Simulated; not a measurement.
# La4Ti4O12, PBE +U: a self-consistent calculation at fixed positions

Program: an electronic-structure code (development build), plane waves with its own PAW datasets. The cell is a known structure type with other elements put in, at an estimated volume. It was generated, and needn't be a real material.

## Input

Lengths are in Å, energies in eV and positions fractional. Keys for the starting density, mixing and convergence are left out.

```yaml
crystal:
  lattice:
    - [0.0, 3.17780006, 8.83924342]
    - [-2.75205609, -1.58890003, 8.83924342]
    - [2.75205609, -1.58890003, 8.83924342]
  atoms:
    - { symbol: La, position: [0.125, 0.125, 0.125] }
    - { symbol: La, position: [0.625, 0.625, 0.625] }
    - { symbol: La, position: [0.375, 0.375, 0.375] }
    - { symbol: La, position: [0.875, 0.875, 0.875] }
    - { symbol: Ti, position: [0.0, 0.0, 0.0], spin: 1.0 }
    - { symbol: Ti, position: [0.5, 0.5, 0.5], spin: -1.0 }
    - { symbol: Ti, position: [0.25, 0.25, 0.25], spin: 1.0 }
    - { symbol: Ti, position: [0.75, 0.75, 0.75], spin: -1.0 }
    - { symbol: O, position: [0.125, 0.5749, 0.6751] }
    - { symbol: O, position: [0.625, 0.0749, 0.1751] }
    - { symbol: O, position: [0.1751, 0.625, 0.0749] }
    - { symbol: O, position: [0.6751, 0.125, 0.5749] }
    - { symbol: O, position: [0.0749, 0.1751, 0.625] }
    - { symbol: O, position: [0.5749, 0.6751, 0.125] }
    - { symbol: O, position: [0.375, 0.9251, 0.8249] }
    - { symbol: O, position: [0.875, 0.4251, 0.3249] }
    - { symbol: O, position: [0.3249, 0.875, 0.4251] }
    - { symbol: O, position: [0.8249, 0.375, 0.9251] }
    - { symbol: O, position: [0.4251, 0.3249, 0.875] }
    - { symbol: O, position: [0.9251, 0.8249, 0.375] }
kpoints:
  mp_grid: { grid: [4, 4, 4], shift: [0.0, 0.0, 0.0] }
magnetization:
  spin_polarized: true
scf:
  occupations: { method: fermi_dirac }
hamiltonian:
  pseudopotentials: { kind: paw }
  xc: pbe
  hubbard:
    projectors: all-electron-ortho-atomic
    sites: [{ species: Ti, l: d, u_eff: 3.52 }]
basis:
  ecutwfc: 420
```

## Result

- Free energy: -41830.0623 eV per cell, -2091.5031 eV per atom (its zero depends on the PAW datasets)
- Energy extrapolated to zero smearing: -41830.0585 eV per cell
- Valence electrons: 164
- k-points at the start of the run: 36 (the crystal's symmetry wasn't imposed)
- Spin: collinear
- Total spin moment of the cell: about 0.0 μB

Electrons near each atom are the smooth valence density's integral over a sphere (radii in Å: La 1.40, Ti 1.40, O 0.95). The spheres may overlap, only waves up to 11 Å⁻¹ are summed, and the values aren't ionic charges. The spin moments are the program's own, from other spheres that don't overlap.

| Atom | Electrons | Spin moment, μB |
|---|---|---|
| La 1 | 8.22 | -0.01 |
| La 2 | 8.22 | 0.01 |
| La 3 | 8.22 | 0.00 |
| La 4 | 8.22 | 0.00 |
| Ti 5 | 12.22 | 0.60 |
| Ti 6 | 12.22 | -0.60 |
| Ti 7 | 12.22 | 0.60 |
| Ti 8 | 12.22 | -0.60 |
| O 9 | 5.80 | 0.00 |
| O 10 | 5.80 | 0.00 |
| O 11 | 5.80 | 0.00 |
| O 12 | 5.80 | 0.00 |
| O 13 | 5.80 | 0.00 |
| O 14 | 5.80 | 0.00 |
| O 15 | 5.80 | 0.00 |
| O 16 | 5.80 | 0.00 |
| O 17 | 5.80 | -0.01 |
| O 18 | 5.80 | 0.01 |
| O 19 | 5.80 | 0.01 |
| O 20 | 5.80 | -0.01 |

Long-wave Fourier components of the smooth valence density, as the integral over the cell of the density times exp(-iG·r), in electrons:

| h k l | d, Å | Re | Im |
|---|---|---|---|
| 1 1 0 | 4.486 | 0.05 | 0.00 |
| 1 0 1 | 4.486 | -0.05 | 0.00 |
| 1 2 1 | 3.870 | 29.9 | 0.00 |
| 1 1 2 | 3.870 | 29.9 | 0.00 |
| 2 1 1 | 3.870 | 29.9 | 0.00 |
| 0 1 -1 | 2.752 | 22.3 | 0.00 |
| 1 0 -1 | 2.752 | 22.3 | 0.00 |
| 1 -1 0 | 2.752 | 22.3 | 0.00 |
| 3 3 2 | 2.721 | 24.9 | 0.00 |
| 3 2 3 | 2.721 | 24.9 | 0.00 |
| 2 3 3 | 2.721 | 25.0 | 0.00 |
| 0 2 0 | 2.346 | -0.30 | 0.00 |
| 0 0 2 | 2.346 | 0.30 | 0.00 |
| 2 3 1 | 2.336 | -18.1 | 0.00 |

This state isn't known to be the ground state.
